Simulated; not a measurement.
# V2Zr2Si2, r2SCAN: a self-consistent calculation at fixed positions

Program: an electronic-structure code (development build), plane waves with its own PAW datasets. The cell is strained, with displaced atoms. It was generated, and needn't be a real material.

## Input

Lengths are in Å, energies in eV and positions fractional. Keys for the starting density, mixing and convergence are left out.

```yaml
crystal:
  lattice:
    - [3.751664, -0.002203, -0.009069]
    - [-0.002203, 3.720228, -0.004259]
    - [-0.017701, -0.008313, 7.164139]
  atoms:
    - { symbol: V, position: [0.054672, 0.039345, 0.981131] }
    - { symbol: V, position: [0.510925, 0.53749, 0.002789] }
    - { symbol: Zr, position: [0.514249, 0.030207, 0.640972] }
    - { symbol: Zr, position: [0.026949, 0.550905, 0.353207] }
    - { symbol: Si, position: [0.464012, 0.997802, 0.289384] }
    - { symbol: Si, position: [0.98158, 0.511008, 0.740263] }
kpoints:
  mp_grid: { grid: [5, 5, 3], shift: [0.0, 0.0, 0.0] }
magnetization:
  spin_polarized: false
scf:
  occupations: { method: fermi_dirac }
  lower_state_search: "off"
hamiltonian:
  pseudopotentials: { kind: paw }
  xc: r2scan
basis:
  ecutwfc: 500
```

## Result

- Free energy: -15505.6317 eV per cell, -2584.2719 eV per atom (its zero depends on the PAW datasets)
- Energy extrapolated to zero smearing: -15505.5669 eV per cell
- Valence electrons: 58
- k-points at the start of the run: 38
- Spin: not polarised

Electrons near each atom are the smooth valence density's integral over a sphere (radii in Å: V 1.40, Zr 1.40, Si 1.40). The spheres may overlap, only waves up to 11 Å⁻¹ are summed, and the values aren't ionic charges.

| Atom | Electrons |
|---|---|
| V 1 | 12.29 |
| V 2 | 12.23 |
| Zr 3 | 10.16 |
| Zr 4 | 10.18 |
| Si 5 | 3.80 |
| Si 6 | 3.76 |

Long-wave Fourier components of the smooth valence density, as its integral over the cell times exp(-iG·r), in electrons:

| h k l | d, Å | Re | Im |
|---|---|---|---|
| 0 0 1 | 7.164 | 9.80 | 1.06 |
| 1 0 0 | 3.752 | -0.60 | -3.45 |
| 0 1 0 | 3.720 | 0.24 | 0.99 |
| 0 0 2 | 3.582 | 12.0 | 2.43 |
| 1 0 -1 | 3.330 | 1.46 | 4.35 |
| 1 0 1 | 3.317 | -1.58 | -8.41 |
| 0 1 -1 | 3.305 | -3.55 | -8.97 |
| 0 1 1 | 3.299 | 2.22 | 7.80 |
| 1 -1 0 | 2.643 | 3.48 | -1.01 |
| 1 1 0 | 2.640 | 2.77 | -2.97 |
| 1 0 -2 | 2.597 | -2.96 | -12.6 |
| 1 0 2 | 2.584 | 0.85 | 9.01 |
| 0 1 -2 | 2.583 | 2.00 | 6.35 |
| 0 1 2 | 2.577 | -1.71 | -6.98 |

This state isn't known to be the ground state.
